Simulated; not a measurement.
# Nd4Ge2Zn10, PBE: a self-consistent calculation at fixed positions

Program: an electronic-structure code (development build), plane waves with its own PAW datasets. The cell is disordered. It was generated, and needn't be a real material.

## Input

Lengths are in Å, energies in eV and positions fractional. Keys for the starting density, mixing and convergence are left out.

```yaml
crystal:
  lattice:
    - [6.184132, -1.382805, 0.076381]
    - [-0.55609, 6.387555, 1.007228]
    - [0.884605, 0.115226, 8.297381]
  atoms:
    - { symbol: Nd, position: [0.459559, 0.293325, 0.191527] }
    - { symbol: Nd, position: [0.165221, 0.658536, 0.478932] }
    - { symbol: Nd, position: [0.947448, 0.75276, 0.853839] }
    - { symbol: Nd, position: [0.989378, 0.099965, 0.485316] }
    - { symbol: Ge, position: [0.652665, 0.73408, 0.303497] }
    - { symbol: Ge, position: [0.106928, 0.313083, 0.756129] }
    - { symbol: Zn, position: [0.969938, 0.450113, 0.227195] }
    - { symbol: Zn, position: [0.033823, 0.95509, 0.172717] }
    - { symbol: Zn, position: [0.42536, 0.920612, 0.680945] }
    - { symbol: Zn, position: [0.672389, 0.3493, 0.782418] }
    - { symbol: Zn, position: [0.63537, 0.67413, 0.601649] }
    - { symbol: Zn, position: [0.352312, 0.702406, 0.137289] }
    - { symbol: Zn, position: [0.614687, 0.969109, 0.914004] }
    - { symbol: Zn, position: [0.865598, 0.262456, 0.010296] }
    - { symbol: Zn, position: [0.550518, 0.313681, 0.521164] }
    - { symbol: Zn, position: [0.300834, 0.112843, 0.91608] }
kpoints:
  mp_grid: { grid: [3, 3, 3], shift: [0.0, 0.5, 0.5] }
magnetization:
  spin_polarized: false
scf:
  occupations: { method: fermi_dirac }
  lower_state_search: "off"
hamiltonian:
  pseudopotentials: { kind: paw }
  xc: pbe
basis:
  ecutwfc: 420
```

## Result

- Free energy: -71098.0406 eV per cell, -4443.6275 eV per atom (its zero depends on the PAW datasets)
- Energy extrapolated to zero smearing: -71096.8772 eV per cell
- Valence electrons: 204
- k-points at the start of the run: 14
- Spin: not polarised

Electrons near each atom are the smooth valence density's integral over a sphere (radii in Å: Nd 1.40, Ge 1.40, Zn 1.40). The spheres may overlap, only waves up to 11 Å⁻¹ are summed, and the values aren't ionic charges.

| Atom | Electrons |
|---|---|
| Nd 1 | 11.59 |
| Nd 2 | 11.64 |
| Nd 3 | 11.58 |
| Nd 4 | 11.62 |
| Ge 5 | 12.99 |
| Ge 6 | 13.05 |
| Zn 7 | 11.39 |
| Zn 8 | 11.42 |
| Zn 9 | 11.42 |
| Zn 10 | 11.57 |
| Zn 11 | 11.50 |
| Zn 12 | 11.41 |
| Zn 13 | 11.56 |
| Zn 14 | 11.55 |
| Zn 15 | 11.33 |
| Zn 16 | 11.62 |

Long-wave Fourier components of the smooth valence density, as its integral over the cell times exp(-iG·r), in electrons:

| h k l | d, Å | Re | Im |
|---|---|---|---|
| 0 0 1 | 8.121 | 5.75 | 6.83 |
| 0 1 0 | 6.070 | 2.94 | -5.52 |
| 1 0 0 | 5.965 | -2.47 | 6.52 |
| 0 1 1 | 5.416 | 29.1 | -2.37 |
| 1 0 1 | 5.250 | 3.47 | -8.46 |
| 1 -1 0 | 5.161 | -1.90 | -1.30 |
| 1 0 -1 | 4.461 | 10.7 | 6.77 |
| 0 1 -1 | 4.449 | 1.18 | -22.8 |
| 1 -1 -1 | 4.407 | -20.5 | 7.20 |
| 1 -1 1 | 4.306 | -6.94 | -11.3 |
| 0 0 2 | 4.060 | -12.0 | -5.59 |
| 0 1 2 | 3.743 | 19.6 | 3.29 |
| 1 1 1 | 3.704 | -1.05 | -16.9 |
| 1 1 0 | 3.703 | -2.31 | -17.9 |

This state isn't known to be the ground state.
